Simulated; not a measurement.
# Ba2O6MnW, r2SCAN: a self-consistent calculation at fixed positions

Program: an electronic-structure code (development build), plane waves with its own PAW datasets. The cell is strained, with displaced atoms. It was generated, and needn't be a real material.

## Input

Lengths are in Å, energies in eV and positions fractional. Keys for the starting density, mixing and convergence are left out.

```yaml
crystal:
  lattice:
    - [0.083209, 3.908071, 4.171673]
    - [4.335703, -0.098429, 4.35331]
    - [4.171562, 3.925568, 0.065712]
  atoms:
    - { symbol: Ba, position: [0.243752, 0.26747, 0.248736] }
    - { symbol: Ba, position: [0.725443, 0.764661, 0.768278] }
    - { symbol: O, position: [0.725193, 0.27, 0.274675] }
    - { symbol: O, position: [0.239857, 0.75771, 0.231086] }
    - { symbol: O, position: [0.238811, 0.776543, 0.74588] }
    - { symbol: O, position: [0.760799, 0.241057, 0.752451] }
    - { symbol: O, position: [0.228336, 0.24233, 0.773608] }
    - { symbol: O, position: [0.735142, 0.736912, 0.275002] }
    - { symbol: Mn, position: [0.998389, 0.992193, 0.012941] }
    - { symbol: W, position: [0.485631, 0.505058, 0.494244] }
kpoints:
  mp_grid: { grid: [4, 4, 4], shift: [0.5, 0.0, 0.5] }
magnetization:
  spin_polarized: false
scf:
  occupations: { method: fermi_dirac }
  lower_state_search: "off"
hamiltonian:
  pseudopotentials: { kind: paw }
  xc: r2scan
basis:
  ecutwfc: 500
```

## Result

- Free energy: -29649.6866 eV per cell, -2964.9687 eV per atom (its zero depends on the PAW datasets)
- Energy extrapolated to zero smearing: -29649.5940 eV per cell
- Valence electrons: 85
- k-points at the start of the run: 32
- Spin: not polarised

Electrons near each atom are the smooth valence density's integral over a sphere (radii in Å: Ba 1.40, O 0.95, Mn 1.40, W 1.40). The spheres may overlap, only waves up to 11 Å⁻¹ are summed, and the values aren't ionic charges.

| Atom | Electrons |
|---|---|
| Ba 1 | 7.38 |
| Ba 2 | 7.38 |
| O 3 | 5.72 |
| O 4 | 5.75 |
| O 5 | 5.65 |
| O 6 | 5.67 |
| O 7 | 5.65 |
| O 8 | 5.67 |
| Mn 9 | 14.98 |
| W 10 | 12.51 |

Long-wave Fourier components of the smooth valence density, as the integral over the cell of the density times exp(-iG·r), in electrons:

| h k l | d, Å | Re | Im |
|---|---|---|---|
| 0 1 0 | 4.936 | 2.75 | 0.91 |
| 1 1 1 | 4.778 | 3.10 | -1.08 |
| 0 0 1 | 4.692 | 2.77 | -1.19 |
| 1 0 0 | 4.665 | 2.19 | -0.90 |
| 1 1 0 | 4.223 | 21.2 | -0.93 |
| 0 1 1 | 4.206 | 21.4 | 3.24 |
| 1 0 1 | 3.964 | 20.9 | -0.53 |
| 1 2 1 | 3.071 | 15.8 | 1.53 |
| 0 1 -1 | 2.931 | 14.8 | -1.72 |
| 1 -1 0 | 2.912 | 14.7 | -0.12 |
| 1 0 -1 | 2.897 | 14.8 | -2.17 |
| 1 1 2 | 2.858 | 14.3 | -1.41 |
| 2 1 1 | 2.852 | 14.2 | -0.21 |
| 1 2 0 | 2.597 | 4.81 | 0.75 |

This state isn't known to be the ground state. Spin polarisation was switched off, and a magnetic state may lie much lower.
